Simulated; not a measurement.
# Na2As4In2K4, a composed functional: a self-consistent calculation at fixed positions

Program: an electronic-structure code (development build), plane waves with its own PAW datasets. The cell is a slab in vacuum. It was generated, and needn't be a real material.

## Input

Lengths are in Å, energies in eV and positions fractional. Keys for the starting density, mixing and convergence are left out.

```yaml
crystal:
  lattice:
    - [9.07497, 0.0, 0.0]
    - [4.088048, -8.169598, 0.0]
    - [0.0, 0.0, 17.012618]
  atoms:
    - { symbol: Na, position: [0.125139, 0.872661, 0.070863] }
    - { symbol: Na, position: [0.381753, 0.625719, 0.209074] }
    - { symbol: As, position: [0.49582, 0.700233, 0.06218] }
    - { symbol: As, position: [0.010485, 0.784116, 0.214712] }
    - { symbol: As, position: [0.549146, 0.239892, 0.198768] }
    - { symbol: As, position: [0.955453, 0.244738, 0.081963] }
    - { symbol: In, position: [0.622416, 0.370526, 0.066762] }
    - { symbol: In, position: [0.872079, 0.116568, 0.207929] }
    - { symbol: K, position: [0.709602, 0.942389, 0.069309] }
    - { symbol: K, position: [0.800228, 0.54904, 0.210148] }
    - { symbol: K, position: [0.311912, 0.03789, 0.206512] }
    - { symbol: K, position: [0.197264, 0.448369, 0.075075] }
kpoints:
  mp_grid: { grid: [3, 3, 1], shift: [0.0, 0.5, 0.0] }
magnetization:
  spin_polarized: false
scf:
  occupations: { method: fermi_dirac, width: 0.0524 }
  lower_state_search: "off"
hamiltonian:
  pseudopotentials: { kind: paw }
  xc: { exchange: r2scan, correlation: pbe }
basis:
  ecutwfc: 500
```

## Result

- Free energy: -39829.3772 eV per cell, -3319.1148 eV per atom (its zero depends on the PAW datasets)
- Energy extrapolated to zero smearing: -39829.3683 eV per cell
- Valence electrons: 140
- k-points at the start of the run: 5
- Spin: not polarised

Electrons near each atom are the smooth valence density's integral over a sphere (radii in Å: Na 1.40, As 1.40, In 1.40, K 1.40). The spheres may overlap, only waves up to 11 Å⁻¹ are summed, and the values aren't ionic charges.

| Atom | Electrons |
|---|---|
| Na 1 | 8.28 |
| Na 2 | 8.26 |
| As 3 | 13.92 |
| As 4 | 13.92 |
| As 5 | 14.01 |
| As 6 | 14.00 |
| In 7 | 11.37 |
| In 8 | 11.41 |
| K 9 | 7.84 |
| K 10 | 7.83 |
| K 11 | 7.81 |
| K 12 | 7.81 |

Long-wave Fourier components of the smooth valence density, as the integral over the cell of the density times exp(-iG·r), in electrons:

| h k l | d, Å | Re | Im |
|---|---|---|---|
| 0 0 1 | 17.013 | 80.1 | -96.0 |
| 0 0 2 | 8.506 | -15.3 | -84.0 |
| 0 1 0 | 8.170 | 0.67 | -4.42 |
| 1 0 0 | 8.116 | -0.38 | 12.5 |
| 1 1 0 | 7.746 | 38.2 | 1.53 |
| 0 1 1 | 7.364 | -7.47 | -7.76 |
| 0 1 -1 | 7.364 | -0.10 | 0.50 |
| 1 0 1 | 7.325 | 4.32 | 3.90 |
| 1 0 -1 | 7.325 | -12.5 | 10.5 |
| 1 1 1 | 7.050 | 31.5 | -34.0 |
| 1 1 -1 | 7.050 | 13.6 | 17.0 |
| 0 1 2 | 5.892 | -16.2 | 1.27 |
| 0 1 -2 | 5.892 | -2.34 | -0.26 |
| 1 0 2 | 5.872 | -0.28 | -0.49 |

This state isn't known to be the ground state.
